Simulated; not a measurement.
# Ir2Ge2La, PBE +U with spin-orbit coupling: a self-consistent calculation at fixed positions

Program: an electronic-structure code (development build), plane waves with its own PAW datasets. The cell is a known structure type with other elements put in, at an estimated volume. It was generated, and needn't be a real material.

## Input

Lengths are in Å, energies in eV and positions fractional. Keys for the starting density, mixing and convergence are left out.

```yaml
crystal:
  lattice:
    - [0.0, 4.310199, 0.0]
    - [4.310199, 0.0, 0.0]
    - [2.155099, 2.155099, -5.011718]
  atoms:
    - { symbol: Ir, position: [0.75, 0.25, 0.5] }
    - { symbol: Ir, position: [0.25, 0.75, 0.5] }
    - { symbol: Ge, position: [0.38, 0.38, 0.24] }
    - { symbol: Ge, position: [0.62, 0.62, 0.76] }
    - { symbol: La, position: [0.0, 0.0, 0.0] }
kpoints:
  mp_grid: { grid: [5, 5, 4], shift: [0.5, 0.5, 0.5] }
magnetization:
  noncollinear: true
  spin_orbit: true
scf:
  occupations: { method: gaussian, width: 0.0901 }
hamiltonian:
  pseudopotentials: { kind: paw_fr }
  xc: pbe
  hubbard:
    projectors: all-electron-ortho-atomic
    sites: [{ species: Ir, l: d, u_eff: 2.76 }]
basis:
  ecutwfc: 420
```

## Result

- Free energy: -38779.3517 eV per cell, -7755.8703 eV per atom (its zero depends on the PAW datasets)
- Energy extrapolated to zero smearing: -38779.3456 eV per cell
- Valence electrons: 73
- k-points at the start of the run: 30
- Spin: spinor wavefunctions, with every site's spin moment under 0.01 μB

Electrons near each atom are the smooth valence density's integral over a sphere (radii in Å: Ir 1.40, Ge 1.40, La 1.40). The spheres may overlap, only waves up to 11 Å⁻¹ are summed, and the values aren't ionic charges.

| Atom | Electrons |
|---|---|
| Ir 1 | 16.13 |
| Ir 2 | 16.13 |
| Ge 3 | 13.39 |
| Ge 4 | 13.39 |
| La 5 | 8.20 |

Eigenvalues of the Hubbard occupation matrices (spin and orbital together):

- Ir 1 5d: 0.67 0.67 0.80 0.80 0.83 0.83 0.88 0.88 0.89 0.89
- Ir 2 5d: 0.67 0.67 0.80 0.80 0.83 0.83 0.88 0.88 0.89 0.89

Long-wave Fourier components of the smooth valence density, as the integral over the cell of the density times exp(-iG·r), in electrons:

| h k l | d, Å | Re | Im |
|---|---|---|---|
| 0 0 1 | 5.012 | -19.0 | 0.00 |
| 0 1 0 | 3.960 | -10.2 | 0.00 |
| 1 0 0 | 3.960 | -10.2 | 0.00 |
| 0 1 1 | 3.960 | -10.2 | 0.00 |
| 1 0 1 | 3.960 | -10.2 | 0.00 |
| 1 -1 0 | 3.048 | 3.21 | 0.00 |
| 1 1 1 | 3.048 | 3.21 | 0.00 |
| 0 1 -1 | 2.641 | 14.5 | 0.00 |
| 1 0 -1 | 2.641 | 14.5 | 0.00 |
| 0 1 2 | 2.641 | 14.5 | 0.00 |
| 1 0 2 | 2.641 | 14.5 | 0.00 |
| 1 1 0 | 2.604 | 21.2 | 0.00 |
| 1 -1 1 | 2.604 | 21.2 | 0.00 |
| 1 -1 -1 | 2.604 | 21.2 | 0.00 |

This state isn't known to be the ground state.
